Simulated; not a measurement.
# Ge4Zn4P8, a composed functional: a self-consistent calculation at fixed positions

Program: an electronic-structure code (development build), plane waves with its own PAW datasets. The cell is a slab in vacuum. It was generated, and needn't be a real material.

## Input

Lengths are in Å, energies in eV and positions fractional. Keys for the starting density, mixing and convergence are left out.

```yaml
crystal:
  lattice:
    - [6.681755, 0.0, 0.0]
    - [2.349986, 4.955579, 0.0]
    - [0.0, 0.0, 21.269685]
  atoms:
    - { symbol: Ge, position: [0.312942, 0.385772, 0.165371] }
    - { symbol: Ge, position: [0.693664, 0.11946, 0.405523] }
    - { symbol: Ge, position: [0.874557, 0.079008, 0.215038] }
    - { symbol: Ge, position: [0.336509, 0.832073, 0.438343] }
    - { symbol: Zn, position: [0.059277, 0.945601, 0.046605] }
    - { symbol: Zn, position: [0.535515, 0.746714, 0.27572] }
    - { symbol: Zn, position: [0.676975, 0.657855, 0.093856] }
    - { symbol: Zn, position: [0.115966, 0.43878, 0.339809] }
    - { symbol: P, position: [0.004038, 0.265644, 0.132008] }
    - { symbol: P, position: [0.419494, 0.06987, 0.371751] }
    - { symbol: P, position: [0.412704, 0.537225, 0.082071] }
    - { symbol: P, position: [0.764676, 0.319822, 0.306003] }
    - { symbol: P, position: [0.762363, 0.876381, 0.009421] }
    - { symbol: P, position: [0.186451, 0.659748, 0.243669] }
    - { symbol: P, position: [0.635413, 0.952591, 0.18867] }
    - { symbol: P, position: [0.035242, 0.746344, 0.424497] }
kpoints:
  mp_grid: { grid: [3, 4, 1], shift: [0.5, 0.0, 0.0] }
magnetization:
  spin_polarized: false
scf:
  occupations: { method: fermi_dirac }
  lower_state_search: "off"
hamiltonian:
  pseudopotentials: { kind: paw }
  xc: { exchange: r2scan, correlation: pbe }
basis:
  ecutwfc: 500
```

## Result

- Free energy: -36577.9757 eV per cell, -2286.1235 eV per atom (its zero depends on the PAW datasets)
- Energy extrapolated to zero smearing: -36577.8716 eV per cell
- Valence electrons: 144
- k-points at the start of the run: 7
- Spin: not polarised

Electrons near each atom are the smooth valence density's integral over a sphere (radii in Å: Ge 1.40, Zn 1.40, P 1.39). The spheres may overlap, only waves up to 11 Å⁻¹ are summed, and the values aren't ionic charges.

| Atom | Electrons |
|---|---|
| Ge 1 | 13.29 |
| Ge 2 | 13.08 |
| Ge 3 | 13.40 |
| Ge 4 | 12.98 |
| Zn 5 | 11.17 |
| Zn 6 | 11.31 |
| Zn 7 | 11.57 |
| Zn 8 | 11.29 |
| P 9 | 4.50 |
| P 10 | 5.05 |
| P 11 | 4.67 |
| P 12 | 4.60 |
| P 13 | 4.16 |
| P 14 | 4.68 |
| P 15 | 4.81 |
| P 16 | 4.53 |

Long-wave Fourier components of the smooth valence density, as its integral over the cell times exp(-iG·r), in electrons:

| h k l | d, Å | Re | Im |
|---|---|---|---|
| 0 0 1 | 21.270 | 3.80 | -96.3 |
| 0 0 2 | 10.635 | -8.30 | 0.12 |
| 0 0 3 | 7.090 | 0.60 | -31.9 |
| 1 0 0 | 6.037 | -3.51 | 1.67 |
| 1 0 1 | 5.808 | 11.7 | 11.4 |
| 1 0 -1 | 5.808 | 7.91 | 4.01 |
| 0 0 4 | 5.317 | -11.1 | 8.85 |
| 1 0 2 | 5.250 | 4.83 | -7.88 |
| 1 0 -2 | 5.250 | -1.42 | 1.26 |
| 1 1 0 | 5.031 | 11.3 | 6.02 |
| 0 1 0 | 4.956 | 11.9 | 9.99 |
| 1 1 1 | 4.896 | 7.94 | -4.52 |
| 1 1 -1 | 4.896 | -3.14 | 2.51 |
| 0 1 1 | 4.826 | -6.73 | 1.94 |

This state isn't known to be the ground state.
